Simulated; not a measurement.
# Be2O2, a composed functional: a self-consistent calculation at fixed positions

Program: an electronic-structure code (development build), plane waves with its own PAW datasets. The cell matches entry 9015790 of the Crystallography Open Database, at 1.029 times its volume per atom.

## Input

Lengths are in Å, energies in eV and positions fractional. Keys for the starting density, mixing and convergence are left out.

```yaml
crystal:
  lattice:
    - [2.72589978, 0.0, 0.0]
    - [-1.36294989, 2.36069664, 0.0]
    - [0.0, 0.0, 4.42683621]
  atoms:
    - { symbol: Be, position: [0.33333, 0.66667, 0.0] }
    - { symbol: Be, position: [0.66666, 0.33333, 0.5] }
    - { symbol: O, position: [0.33333, 0.66667, 0.3773] }
    - { symbol: O, position: [0.66666, 0.33333, 0.8773] }
kpoints:
  mp_grid: { grid: [7, 7, 4], shift: [0.0, 0.0, 0.0] }
magnetization:
  spin_polarized: false
scf:
  occupations: { method: fermi_dirac, width: 0.0104 }
  lower_state_search: "off"
hamiltonian:
  pseudopotentials: { kind: paw }
  xc:
    exchange: { pbe: { weight: 1.0, kappa: 0.98, mu: 0.1983 } }
    correlation: pbe
basis:
  ecutwfc: 420
```

## Result

- Free energy: -1323.4482 eV per cell, -330.8621 eV per atom (its zero depends on the PAW datasets)
- Energy extrapolated to zero smearing: -1323.4482 eV per cell
- Valence electrons: 16
- k-points at the start of the run: 24
- Spin: not polarised

Electrons near each atom are the smooth valence density's integral over a sphere (radii in Å: Be 1.31, O 0.95). The spheres may overlap, only waves up to 11 Å⁻¹ are summed, and the values aren't ionic charges.

| Atom | Electrons |
|---|---|
| Be 1 | 4.18 |
| Be 2 | 4.18 |
| O 3 | 5.91 |
| O 4 | 5.91 |

Long-wave Fourier components of the smooth valence density, as its integral over the cell times exp(-iG·r), in electrons:

| h k l | d, Å | Re | Im |
|---|---|---|---|
| 1 0 0 | 2.361 | -4.02 | 0.00 |
| 1 -1 0 | 2.361 | -4.02 | 0.00 |
| 0 1 0 | 2.361 | -4.02 | 0.00 |
| 0 0 2 | 2.213 | 0.57 | 7.04 |
| 1 0 1 | 2.083 | -3.93 | 3.81 |
| 1 0 -1 | 2.083 | 3.93 | 3.81 |
| 1 -1 1 | 2.083 | 3.93 | -3.81 |
| 1 -1 -1 | 2.083 | -3.93 | -3.81 |
| 0 1 1 | 2.083 | 3.93 | -3.81 |
| 0 1 -1 | 2.083 | -3.93 | -3.81 |
| 1 0 2 | 1.615 | -0.06 | -2.11 |
| 1 0 -2 | 1.615 | -0.06 | 2.11 |
| 0 1 2 | 1.615 | -0.06 | -2.11 |
| 0 1 -2 | 1.615 | -0.06 | 2.11 |

This state isn't known to be the ground state.
